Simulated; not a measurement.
# Se, a composed functional: a self-consistent calculation at fixed positions

Program: an electronic-structure code (development build), plane waves with its own PAW datasets. The system is an isolated atom, molecule or cluster in a periodic box.

## Input

Lengths are in Å, energies in eV and positions fractional. Keys for the starting density, mixing and convergence are left out.

```yaml
crystal:
  lattice:
    - [11.39475, 0.0, 0.0]
    - [0.0, 8.79215, 0.0]
    - [0.0, 0.0, 10.389399]
  atoms:
    - { symbol: Se, position: [0.713, 0.215252, 0.695988] }
kpoints:
  mp_grid: { grid: [1, 1, 1], shift: [0.0, 0.0, 0.0] }
magnetization:
  spin_polarized: false
scf:
  occupations: { method: fermi_dirac }
  lower_state_search: "off"
hamiltonian:
  pseudopotentials: { kind: paw }
  xc:
    exchange: { pbe: { weight: 1.0, kappa: 1.113, mu: 0.237 } }
    correlation: pbe
basis:
  ecutwfc: 420
```

## Result

- Free energy: -5478.9784 eV per cell, -5478.9784 eV per atom (its zero depends on the PAW datasets)
- Energy extrapolated to zero smearing: -5478.7875 eV per cell
- Valence electrons: 16
- k-points at the start of the run: 1
- Spin: not polarised

Electrons near each atom are the smooth valence density's integral over a sphere (radii in Å: Se 1.40). The spheres may overlap, only waves up to 11 Å⁻¹ are summed, and the values aren't ionic charges.

| Atom | Electrons |
|---|---|
| Se 1 | 14.45 |

Long-wave Fourier components of the smooth valence density, as its integral over the cell times exp(-iG·r), in electrons:

| h k l | d, Å | Re | Im |
|---|---|---|---|
| 1 0 0 | 11.395 | -3.56 | 15.0 |
| 0 0 1 | 10.389 | -5.11 | 14.5 |
| 0 1 0 | 8.792 | 3.28 | -14.8 |
| 1 0 1 | 7.677 | -12.5 | -8.05 |
| 1 0 -1 | 7.677 | 14.8 | -1.59 |
| 1 1 0 | 6.961 | 13.2 | 6.38 |
| 1 -1 0 | 6.961 | -14.6 | -0.21 |
| 0 1 1 | 6.711 | 12.3 | 7.70 |
| 0 1 -1 | 6.711 | -14.4 | 1.76 |
| 1 1 1 | 5.783 | -10.0 | 9.93 |
| 1 1 -1 | 5.783 | 1.57 | -14.0 |
| 1 -1 1 | 5.783 | 4.88 | -13.2 |
| 1 -1 -1 | 5.783 | 4.51 | 13.4 |
| 2 0 0 | 5.697 | -12.6 | -6.30 |

This state isn't known to be the ground state.
